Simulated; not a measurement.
# Ti2Se2, PBE +U: a self-consistent calculation at fixed positions

Program: an electronic-structure code (development build), plane waves with its own PAW datasets. The cell is a known structure type with other elements put in, at an estimated volume. It was generated, and needn't be a real material.

## Input

Lengths are in Å, energies in eV and positions fractional. Keys for the starting density, mixing and convergence are left out.

```yaml
crystal:
  lattice:
    - [5.47058512, 2.73529256, 2.73529256]
    - [2.73529256, 5.47058512, 2.73529256]
    - [2.73529256, 2.73529256, 5.47058512]
  atoms:
    - { symbol: Ti, position: [0.0, 0.0, 0.0], spin: 2.0 }
    - { symbol: Ti, position: [0.5, 0.5, 0.5], spin: -2.0 }
    - { symbol: Se, position: [0.25, 0.25, 0.25] }
    - { symbol: Se, position: [0.75, 0.75, 0.75] }
kpoints:
  mp_grid: { grid: [6, 6, 6], shift: [0.5, 0.5, 0.5] }
magnetization:
  spin_polarized: true
scf:
  occupations: { method: fermi_dirac, width: 0.0138 }
hamiltonian:
  pseudopotentials: { kind: paw }
  xc: pbe
  hubbard:
    projectors: all-electron-ortho-atomic
    sites: [{ species: Ti, l: d, u_eff: 6.26 }]
basis:
  ecutwfc: 420
```

## Result

- Free energy: -15935.4168 eV per cell, -3983.8542 eV per atom (its zero depends on the PAW datasets)
- Energy extrapolated to zero smearing: -15935.4168 eV per cell
- Valence electrons: 56
- k-points at the start of the run: 108 (the crystal's symmetry wasn't imposed)
- Spin: collinear
- Total spin moment of the cell: about 0.0 μB

Electrons near each atom are the smooth valence density's integral over a sphere (radii in Å: Ti 1.40, Se 1.40). The spheres may overlap, only waves up to 11 Å⁻¹ are summed, and the values aren't ionic charges. The spin moments are the program's own, from other spheres that don't overlap.

| Atom | Electrons | Spin moment, μB |
|---|---|---|
| Ti 1 | 10.62 | 1.66 |
| Ti 2 | 10.62 | -1.66 |
| Se 3 | 15.35 | 0.00 |
| Se 4 | 15.35 | 0.00 |

Long-wave Fourier components of the smooth valence density, as the integral over the cell of the density times exp(-iG·r), in electrons:

| h k l | d, Å | Re | Im |
|---|---|---|---|
| 2 2 2 | 3.158 | -7.55 | 0.00 |
| 0 1 1 | 3.158 | -7.55 | 0.00 |
| 1 0 1 | 3.158 | -7.55 | 0.00 |
| 1 1 0 | 3.158 | -7.44 | 0.00 |
| 1 2 1 | 2.735 | 34.1 | 0.00 |
| 1 1 2 | 2.735 | 34.0 | 0.00 |
| 2 1 1 | 2.735 | 34.1 | 0.00 |
| 2 3 3 | 1.934 | 24.2 | 0.00 |
| 3 2 3 | 1.934 | 24.2 | 0.00 |
| 3 3 2 | 1.934 | 24.6 | 0.00 |
| 0 1 -1 | 1.934 | 24.6 | 0.00 |
| 1 0 -1 | 1.934 | 24.6 | 0.00 |
| 1 -1 0 | 1.934 | 24.3 | 0.00 |
| 3 4 3 | 1.649 | -5.06 | 0.00 |

This state isn't known to be the ground state.
